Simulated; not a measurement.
# Zn2AuCu, a composed functional: a self-consistent calculation at fixed positions

Program: an electronic-structure code (development build), plane waves with its own PAW datasets. The cell is strained, with displaced atoms. It was generated, and needn't be a real material.

## Input

Lengths are in Å, energies in eV and positions fractional. Keys for the starting density, mixing and convergence are left out.

```yaml
crystal:
  lattice:
    - [-0.042378, 3.147412, 3.006885]
    - [3.088552, -0.076561, 3.041068]
    - [2.997682, 3.090725, 0.014309]
  atoms:
    - { symbol: Zn, position: [0.252075, 0.239641, 0.258335] }
    - { symbol: Zn, position: [0.746587, 0.751107, 0.750825] }
    - { symbol: Au, position: [0.996567, 0.009719, 0.983396] }
    - { symbol: Cu, position: [0.50386, 0.508246, 0.478666] }
kpoints:
  mp_grid: { grid: [3, 3, 3], shift: [0, 0, 0] }
magnetization:
  spin_polarized: false
scf:
  occupations: { method: fermi_dirac }
hamiltonian:
  pseudopotentials: { kind: paw }
  xc:
    exchange: pbe
    correlation: pbe
    exx: { coeff: 0.463, omega: 0.227 }
basis:
  ecutwfc: 420
```

## Result

The hybrid ran on the mesh above. Its free energy and density were then corrected to a 5×5×5 mesh, by adding the change that a PBE run showed between the two meshes.

- Free energy: -26417.2672 eV per cell, -6604.3168 eV per atom (its zero depends on the PAW datasets)
- Valence electrons: 62
- k-points at the start of the run: 14
- Spin: not polarised

Electrons near each atom are the smooth valence density's integral over a sphere (radii in Å: Zn 1.40, Au 1.40, Cu 1.40). The spheres may overlap, only waves up to 11 Å⁻¹ are summed, and the values aren't ionic charges.

| Atom | Electrons |
|---|---|
| Zn 1 | 11.38 |
| Zn 2 | 11.35 |
| Au 3 | 18.07 |
| Cu 4 | 18.53 |

Long-wave Fourier components of the smooth valence density, as its integral over the cell times exp(-iG·r), in electrons:

| h k l | d, Å | Re | Im |
|---|---|---|---|
| 0 1 0 | 3.630 | -1.55 | 0.01 |
| 1 0 0 | 3.576 | -2.58 | 0.67 |
| 1 1 1 | 3.515 | -2.24 | -0.04 |
| 0 0 1 | 3.492 | -2.71 | -0.69 |
| 1 0 1 | 3.155 | 9.70 | 3.64 |
| 0 1 1 | 3.062 | 9.59 | 1.74 |
| 1 1 0 | 3.017 | 9.48 | -2.16 |
| 1 -1 0 | 2.246 | 34.9 | 0.69 |
| 0 1 -1 | 2.187 | 33.7 | -2.80 |
| 2 1 1 | 2.174 | 33.9 | 1.22 |
| 1 2 1 | 2.166 | 33.8 | 0.56 |
| 1 1 2 | 2.152 | 33.3 | 3.31 |
| 1 0 -1 | 2.132 | 33.2 | -2.10 |
| 1 -1 1 | 1.918 | -5.54 | -0.52 |

This state isn't known to be the ground state.
